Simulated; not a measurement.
# Ba2Y2Ag2Te6, r2SCAN: a self-consistent calculation at fixed positions

Program: an electronic-structure code (development build), plane waves with its own PAW datasets. The cell is strained, with displaced atoms. It was generated, and needn't be a real material.

## Input

Lengths are in Å, energies in eV and positions fractional. Keys for the starting density, mixing and convergence are left out.

```yaml
crystal:
  lattice:
    - [4.531342, 0.051198, 0.052279]
    - [2.180732, -7.638232, -0.117298]
    - [-0.132364, -0.218902, -11.343807]
  atoms:
    - { symbol: Ba, position: [0.743945, 0.493245, 0.754688] }
    - { symbol: Ba, position: [0.206009, 0.513129, 0.258795] }
    - { symbol: "Y", position: [0.998813, 0.014564, 0.013495] }
    - { symbol: "Y", position: [0.987282, 0.009646, 0.490586] }
    - { symbol: Ag, position: [0.463232, 0.064629, 0.754097] }
    - { symbol: Ag, position: [0.515512, 0.951023, 0.244166] }
    - { symbol: Te, position: [0.349821, 0.272554, 0.94756] }
    - { symbol: Te, position: [0.62856, 0.740866, 0.446125] }
    - { symbol: Te, position: [0.645918, 0.730768, 0.043619] }
    - { symbol: Te, position: [0.358134, 0.262429, 0.546922] }
    - { symbol: Te, position: [0.065654, 0.842811, 0.737467] }
    - { symbol: Te, position: [0.965868, 0.129647, 0.242549] }
kpoints:
  mp_grid: { grid: [4, 3, 2], shift: [0.5, 0.0, 0.5] }
magnetization:
  spin_polarized: false
scf:
  occupations: { method: fermi_dirac }
  lower_state_search: "off"
hamiltonian:
  pseudopotentials: { kind: paw }
  xc: r2scan
basis:
  ecutwfc: 500
```

## Result

- Free energy: -76842.2572 eV per cell, -6403.5214 eV per atom (its zero depends on the PAW datasets)
- Energy extrapolated to zero smearing: -76842.2571 eV per cell
- Valence electrons: 176
- k-points at the start of the run: 12
- Spin: not polarised

Electrons near each atom are the smooth valence density's integral over a sphere (radii in Å: Ba 1.40, Y 1.40, Ag 1.40, Te 1.40). The spheres may overlap, only waves up to 11 Å⁻¹ are summed, and the values aren't ionic charges.

| Atom | Electrons |
|---|---|
| Ba 1 | 7.31 |
| Ba 2 | 7.30 |
| Y 3 | 8.79 |
| Y 4 | 8.78 |
| Ag 5 | 18.09 |
| Ag 6 | 18.22 |
| Te 7 | 14.25 |
| Te 8 | 14.24 |
| Te 9 | 14.20 |
| Te 10 | 14.25 |
| Te 11 | 14.24 |
| Te 12 | 14.42 |

Long-wave Fourier components of the smooth valence density, as its integral over the cell times exp(-iG·r), in electrons:

| h k l | d, Å | Re | Im |
|---|---|---|---|
| 0 0 1 | 11.336 | 0.53 | -1.26 |
| 0 1 0 | 7.658 | 48.1 | -1.03 |
| 0 1 1 | 6.460 | 7.25 | -5.29 |
| 0 1 -1 | 6.238 | -8.60 | 2.73 |
| 0 0 2 | 5.668 | -13.1 | -0.84 |
| 0 1 2 | 4.640 | -21.7 | -4.90 |
| 0 1 -2 | 4.476 | -23.1 | 2.79 |
| 1 0 0 | 4.370 | -22.3 | -4.39 |
| 1 1 0 | 4.318 | -30.9 | -1.92 |
| 1 0 -1 | 4.122 | -13.1 | 3.94 |
| 1 1 -1 | 4.050 | 17.1 | -2.03 |
| 1 0 1 | 4.033 | 13.1 | -1.66 |
| 1 1 1 | 4.021 | -20.2 | -1.61 |
| 0 2 0 | 3.829 | -5.04 | -4.57 |

This state isn't known to be the ground state.
